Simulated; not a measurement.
# Ce4As4, revPBE: a self-consistent calculation at fixed positions

Program: an electronic-structure code (development build), plane waves with its own PAW datasets. The cell is strained, with displaced atoms. It was generated, and needn't be a real material.

## Input

Lengths are in Å, energies in eV and positions fractional. Keys for the starting density, mixing and convergence are left out.

```yaml
crystal:
  lattice:
    - [-3.116457, 6.21451, 2.9798]
    - [3.130841, -3.172441, 6.104358]
    - [3.063449, 3.085611, -0.009719]
  atoms:
    - { symbol: Ce, position: [0.002795, 0.000682, 0.023581] }
    - { symbol: Ce, position: [0.012708, 0.506315, 0.473647] }
    - { symbol: Ce, position: [0.490672, 0.748832, 0.729057] }
    - { symbol: Ce, position: [0.509759, 0.269518, 0.258407] }
    - { symbol: As, position: [0.243665, 0.370997, 0.883019] }
    - { symbol: As, position: [0.268486, 0.875358, 0.388353] }
    - { symbol: As, position: [0.767543, 0.13019, 0.613389] }
    - { symbol: As, position: [0.741412, 0.630482, 0.13368] }
kpoints:
  mp_grid: { grid: [3, 3, 4], shift: [0.0, 0.0, 0.5] }
magnetization:
  spin_polarized: false
scf:
  occupations: { method: fermi_dirac }
  lower_state_search: "off"
hamiltonian:
  pseudopotentials: { kind: paw }
  xc: revpbe
basis:
  ecutwfc: 420
```

## Result

- Free energy: -45782.5845 eV per cell, -5722.8231 eV per atom (its zero depends on the PAW datasets)
- Energy extrapolated to zero smearing: -45782.0887 eV per cell
- Valence electrons: 108
- k-points at the start of the run: 18
- Spin: not polarised

Electrons near each atom are the smooth valence density's integral over a sphere (radii in Å: Ce 1.40, As 1.40). The spheres may overlap, only waves up to 11 Å⁻¹ are summed, and the values aren't ionic charges.

| Atom | Electrons |
|---|---|
| Ce 1 | 9.25 |
| Ce 2 | 9.25 |
| Ce 3 | 9.28 |
| Ce 4 | 9.24 |
| As 5 | 14.16 |
| As 6 | 14.15 |
| As 7 | 14.10 |
| As 8 | 14.14 |

Long-wave Fourier components of the smooth valence density, as its integral over the cell times exp(-iG·r), in electrons:

| h k l | d, Å | Re | Im |
|---|---|---|---|
| 0 1 0 | 7.399 | -1.00 | 0.18 |
| 1 0 0 | 7.082 | -0.28 | -0.93 |
| 1 -1 0 | 5.734 | 0.50 | 3.13 |
| 1 1 0 | 4.663 | 1.69 | -2.50 |
| 1 0 1 | 4.160 | 3.55 | 0.08 |
| 0 0 1 | 4.153 | -2.64 | -3.04 |
| 1 -1 1 | 3.734 | 3.00 | -1.65 |
| 0 1 1 | 3.706 | -0.70 | 0.05 |
| 0 2 0 | 3.700 | -1.90 | 0.91 |
| 1 -2 0 | 3.594 | -21.4 | 1.81 |
| 0 1 -1 | 3.542 | -21.6 | -2.30 |
| 2 0 0 | 3.541 | -21.0 | 1.77 |
| 1 1 1 | 3.527 | -21.6 | 2.33 |
| 2 -1 0 | 3.483 | 0.57 | 5.24 |

This state isn't known to be the ground state.
